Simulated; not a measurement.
# Si2N2, r2SCAN: a self-consistent calculation at fixed positions

Program: an electronic-structure code (development build), plane waves with its own PAW datasets. The cell is a known structure type with other elements put in, at an estimated volume. It was generated, and needn't be a real material.

## Input

Lengths are in Å, energies in eV and positions fractional. Keys for the starting density, mixing and convergence are left out.

```yaml
crystal:
  lattice:
    - [1.528743, 2.647859, 0.0]
    - [-1.528743, 2.647859, 0.0]
    - [0.0, 0.0, 4.966972]
  atoms:
    - { symbol: Si, position: [0.33333, 0.33334, 0.0] }
    - { symbol: Si, position: [0.66666, 0.66667, 0.5] }
    - { symbol: "N", position: [0.33333, 0.33334, 0.385] }
    - { symbol: "N", position: [0.66666, 0.66667, 0.885] }
kpoints:
  mp_grid: { grid: [7, 7, 4], shift: [0.0, 0.0, 0.5] }
magnetization:
  spin_polarized: false
scf:
  occupations: { method: gaussian, width: 0.2446 }
  lower_state_search: "off"
hamiltonian:
  pseudopotentials: { kind: paw }
  xc: r2scan
basis:
  ecutwfc: 500
```

## Result

- Free energy: -2046.9073 eV per cell, -511.7268 eV per atom (its zero depends on the PAW datasets)
- Energy extrapolated to zero smearing: -2046.8756 eV per cell
- Valence electrons: 18
- k-points at the start of the run: 16
- Spin: not polarised

Electrons near each atom are the smooth valence density's integral over a sphere (radii in Å: Si 1.40, N 1.02). The spheres may overlap, only waves up to 11 Å⁻¹ are summed, and the values aren't ionic charges.

| Atom | Electrons |
|---|---|
| Si 1 | 4.59 |
| Si 2 | 4.59 |
| N 3 | 5.20 |
| N 4 | 5.20 |

Long-wave Fourier components of the smooth valence density, as its integral over the cell times exp(-iG·r), in electrons:

| h k l | d, Å | Re | Im |
|---|---|---|---|
| 0 1 0 | 2.648 | -3.62 | 0.00 |
| 1 0 0 | 2.648 | -3.62 | 0.00 |
| 1 1 0 | 2.648 | -3.62 | 0.00 |
| 0 0 2 | 2.483 | 1.71 | 5.58 |
| 0 1 1 | 2.337 | -3.09 | 2.90 |
| 0 1 -1 | 2.337 | 3.09 | 2.90 |
| 1 0 1 | 2.337 | -3.09 | 2.90 |
| 1 0 -1 | 2.337 | 3.09 | 2.90 |
| 1 1 1 | 2.337 | 3.09 | -2.90 |
| 1 1 -1 | 2.337 | -3.09 | -2.90 |
| 0 1 2 | 1.811 | -0.15 | -1.79 |
| 0 1 -2 | 1.811 | -0.15 | 1.79 |
| 1 0 2 | 1.811 | -0.15 | -1.79 |
| 1 0 -2 | 1.811 | -0.15 | 1.79 |

This state isn't known to be the ground state.
